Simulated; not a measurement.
# NCOSiH7, LDA: a self-consistent calculation at fixed positions

Program: an electronic-structure code (development build), plane waves with its own PAW datasets. The system is an isolated atom, molecule or cluster in a periodic box.

## Input

Lengths are in Å, energies in eV and positions fractional. Keys for the starting density, mixing and convergence are left out.

```yaml
crystal:
  lattice:
    - [12.038413, 0.0, 0.0]
    - [0.0, 12.586637, 0.0]
    - [0.0, 0.0, 14.910091]
  atoms:
    - { symbol: "N", position: [0.496308597, 0.405166284, 0.550691328] }
    - { symbol: C, position: [0.479004894, 0.488419479, 0.617695897] }
    - { symbol: O, position: [0.579785711, 0.421932112, 0.50143242] }
    - { symbol: Si, position: [0.541906549, 0.502393265, 0.408653376] }
    - { symbol: H, position: [0.422378283, 0.390825768, 0.516019363] }
    - { symbol: H, position: [0.539957238, 0.515874767, 0.650106679] }
    - { symbol: H, position: [0.40862381, 0.465209559, 0.67007698] }
    - { symbol: H, position: [0.441965797, 0.559887082, 0.583852073] }
    - { symbol: H, position: [0.582031486, 0.609174232, 0.427512356] }
    - { symbol: H, position: [0.424787384, 0.502954799, 0.410746148] }
    - { symbol: H, position: [0.59137619, 0.453947125, 0.32992302] }
kpoints:
  mp_grid: { grid: [1, 1, 1], shift: [0.0, 0.0, 0.0] }
magnetization:
  spin_polarized: false
scf:
  occupations: { method: fermi_dirac }
  lower_state_search: "off"
hamiltonian:
  pseudopotentials: { kind: paw }
  xc: lda
total_charge: 1
basis:
  ecutwfc: 420
```

## Result

- Free energy: -1880.4916 eV per cell, -170.9538 eV per atom (its zero depends on the PAW datasets)
- Energy extrapolated to zero smearing: -1880.4223 eV per cell
- Valence electrons: 25
- k-points at the start of the run: 1
- Spin: not polarised

Electrons near each atom are the smooth valence density's integral over a sphere (radii in Å: N 1.02, C 1.06, O 0.95, Si 1.40, H 0.66). The spheres may overlap, only waves up to 11 Å⁻¹ are summed, and the values aren't ionic charges.

| Atom | Electrons |
|---|---|
| N 1 | 5.75 |
| C 2 | 4.73 |
| O 3 | 6.02 |
| Si 4 | 4.40 |
| H 5 | 0.89 |
| H 6 | 1.06 |
| H 7 | 0.73 |
| H 8 | 0.79 |
| H 9 | 0.70 |
| H 10 | 0.75 |
| H 11 | 0.71 |

Long-wave Fourier components of the smooth valence density, as its integral over the cell times exp(-iG·r), in electrons:

| h k l | d, Å | Re | Im |
|---|---|---|---|
| 0 0 1 | 14.910 | -21.0 | 2.56 |
| 0 1 0 | 12.587 | -22.2 | -5.65 |
| 1 0 0 | 12.038 | -22.6 | 2.72 |
| 0 1 1 | 9.618 | 19.6 | 2.90 |
| 0 1 -1 | 9.618 | 17.4 | 7.60 |
| 1 0 1 | 9.367 | 20.6 | -5.27 |
| 1 0 -1 | 9.367 | 17.4 | 0.04 |
| 1 1 0 | 8.700 | 21.0 | 2.84 |
| 1 -1 0 | 8.700 | 19.3 | -7.45 |
| 1 1 1 | 7.514 | -20.1 | -0.23 |
| 1 1 -1 | 7.514 | -15.1 | -4.90 |
| 1 -1 1 | 7.514 | -16.3 | 9.53 |
| 1 -1 -1 | 7.514 | -15.4 | 4.48 |
| 0 0 2 | 7.455 | 11.9 | -3.83 |

This state isn't known to be the ground state.
